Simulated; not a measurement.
# Cs3Tb, r2SCAN: a self-consistent calculation at fixed positions

Program: an electronic-structure code (development build), plane waves with its own PAW datasets. The cell is a known structure type with other elements put in, at an estimated volume. It was generated, and needn't be a real material.

## Input

Lengths are in Å, energies in eV and positions fractional. Keys for the starting density, mixing and convergence are left out.

```yaml
crystal:
  lattice:
    - [5.318691, 0.0, 0.0]
    - [0.0, 5.318691, 0.0]
    - [0.0, 0.0, 5.318691]
  atoms:
    - { symbol: Cs, position: [0.0, 0.5, 0.5] }
    - { symbol: Cs, position: [0.5, 0.0, 0.5] }
    - { symbol: Cs, position: [0.5, 0.5, 0.0] }
    - { symbol: Tb, position: [0.0, 0.0, 0.0] }
kpoints:
  mp_grid: { grid: [4, 4, 4], shift: [0.0, 0.0, 0.0] }
magnetization:
  spin_polarized: false
scf:
  occupations: { method: fermi_dirac }
  lower_state_search: standard
hamiltonian:
  pseudopotentials: { kind: paw }
  xc: r2scan
basis:
  ecutwfc: 500
```

## Result

- Free energy: -27004.6148 eV per cell, -6751.1537 eV per atom (its zero depends on the PAW datasets)
- Energy extrapolated to zero smearing: -27004.4419 eV per cell
- Valence electrons: 46
- k-points at the start of the run: 36 (the crystal's symmetry wasn't imposed)
- Spin: not polarised

Electrons near each atom are the smooth valence density's integral over a sphere (radii in Å: Cs 1.40, Tb 1.40). The spheres may overlap, only waves up to 11 Å⁻¹ are summed, and the values aren't ionic charges.

| Atom | Electrons |
|---|---|
| Cs 1 | 6.76 |
| Cs 2 | 6.76 |
| Cs 3 | 6.76 |
| Tb 4 | 16.87 |

Long-wave Fourier components of the smooth valence density, as its integral over the cell times exp(-iG·r), in electrons:

| h k l | d, Å | Re | Im |
|---|---|---|---|
| 0 0 1 | 5.319 | 9.77 | 0.00 |
| 0 1 0 | 5.319 | 9.77 | 0.00 |
| 1 0 0 | 5.319 | 9.77 | 0.00 |
| 0 1 1 | 3.761 | 9.11 | 0.00 |
| 0 1 -1 | 3.761 | 9.12 | 0.00 |
| 1 0 1 | 3.761 | 9.11 | 0.00 |
| 1 0 -1 | 3.761 | 9.12 | 0.00 |
| 1 1 0 | 3.761 | 9.11 | 0.00 |
| 1 -1 0 | 3.761 | 9.12 | 0.00 |
| 1 1 1 | 3.071 | 20.8 | 0.00 |
| 1 1 -1 | 3.071 | 20.8 | 0.00 |
| 1 -1 1 | 3.071 | 20.8 | 0.00 |
| 1 -1 -1 | 3.071 | 20.8 | 0.00 |
| 0 0 2 | 2.659 | 17.4 | 0.00 |

This state isn't known to be the ground state.
